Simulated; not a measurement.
# O4Cl4Ti4, PBE +U: a self-consistent calculation at fixed positions

Program: an electronic-structure code (development build), plane waves with its own PAW datasets. The cell is strained, with displaced atoms. It was generated, and needn't be a real material.

## Input

Lengths are in Å, energies in eV and positions fractional. Keys for the starting density, mixing and convergence are left out.

```yaml
crystal:
  lattice:
    - [3.649208, -0.058674, -0.021155]
    - [-0.104174, 6.532537, -0.070179]
    - [-0.044952, -0.083992, 7.883102]
  atoms:
    - { symbol: O, position: [0.756704, 0.377218, 0.943586], spin: 0.0 }
    - { symbol: O, position: [0.764848, 0.875132, 0.942831], spin: 0.0 }
    - { symbol: O, position: [0.244421, 0.122045, 0.054605], spin: 0.0 }
    - { symbol: O, position: [0.2284, 0.629815, 0.053197], spin: 0.0 }
    - { symbol: Cl, position: [0.256597, 0.112874, 0.658301], spin: 0.0 }
    - { symbol: Cl, position: [0.230871, 0.635399, 0.675349], spin: 0.0 }
    - { symbol: Cl, position: [0.74356, 0.365955, 0.331657], spin: 0.0 }
    - { symbol: Cl, position: [0.74178, 0.871463, 0.331789], spin: 0.0 }
    - { symbol: Ti, position: [0.245749, 0.379003, 0.877511], spin: 1.0 }
    - { symbol: Ti, position: [0.260441, 0.871506, 0.886976], spin: 1.0 }
    - { symbol: Ti, position: [0.737721, 0.135708, 0.112775], spin: 1.0 }
    - { symbol: Ti, position: [0.747597, 0.626652, 0.112124], spin: 1.0 }
kpoints:
  mp_grid: { grid: [5, 3, 3], shift: [0.5, 0.5, 0.0] }
magnetization:
  spin_polarized: true
scf:
  occupations: { method: fermi_dirac }
hamiltonian:
  pseudopotentials: { kind: paw }
  xc: pbe
  hubbard:
    projectors: all-electron-ortho-atomic
    sites: [{ species: Ti, l: d, u_eff: 3.66 }]
basis:
  ecutwfc: 420
```

## Result

- Free energy: -16592.9631 eV per cell, -1382.7469 eV per atom (its zero depends on the PAW datasets)
- Energy extrapolated to zero smearing: -16592.9631 eV per cell
- Valence electrons: 100
- k-points at the start of the run: 23
- Spin: collinear
- Total spin moment of the cell: about 0.0 μB

Electrons near each atom are the smooth valence density's integral over a sphere (radii in Å: O 0.95, Cl 1.28, Ti 1.40). The spheres may overlap, only waves up to 11 Å⁻¹ are summed, and the values aren't ionic charges. The spin moments are the program's own, from other spheres that don't overlap.

| Atom | Electrons | Spin moment, μB |
|---|---|---|
| O 1 | 5.90 | 0.02 |
| O 2 | 5.90 | -0.02 |
| O 3 | 5.89 | -0.01 |
| O 4 | 5.91 | 0.02 |
| Cl 5 | 6.30 | 0.00 |
| Cl 6 | 6.38 | 0.00 |
| Cl 7 | 6.34 | 0.01 |
| Cl 8 | 6.32 | 0.00 |
| Ti 9 | 11.58 | -0.63 |
| Ti 10 | 11.87 | 0.62 |
| Ti 11 | 11.75 | 0.63 |
| Ti 12 | 11.74 | -0.61 |

Long-wave Fourier components of the smooth valence density, as its integral over the cell times exp(-iG·r), in electrons:

| h k l | d, Å | Re | Im |
|---|---|---|---|
| 0 0 1 | 7.881 | 41.6 | 0.64 |
| 0 1 0 | 6.529 | 0.18 | 0.68 |
| 0 1 -1 | 5.082 | 0.12 | 0.85 |
| 0 1 1 | 4.975 | -1.84 | 0.43 |
| 0 0 2 | 3.941 | 10.3 | 0.38 |
| 1 0 0 | 3.648 | 0.39 | 0.04 |
| 0 1 -2 | 3.407 | 1.30 | 0.90 |
| 0 1 2 | 3.342 | 0.39 | -0.55 |
| 1 0 -1 | 3.325 | -27.5 | -0.50 |
| 1 0 1 | 3.295 | 28.5 | 1.20 |
| 0 2 0 | 3.264 | -1.70 | 0.10 |
| 1 -1 0 | 3.229 | -2.53 | -1.44 |
| 1 1 0 | 3.142 | -0.33 | 0.20 |
| 0 2 -1 | 3.039 | 12.2 | -1.73 |

This state isn't known to be the ground state.
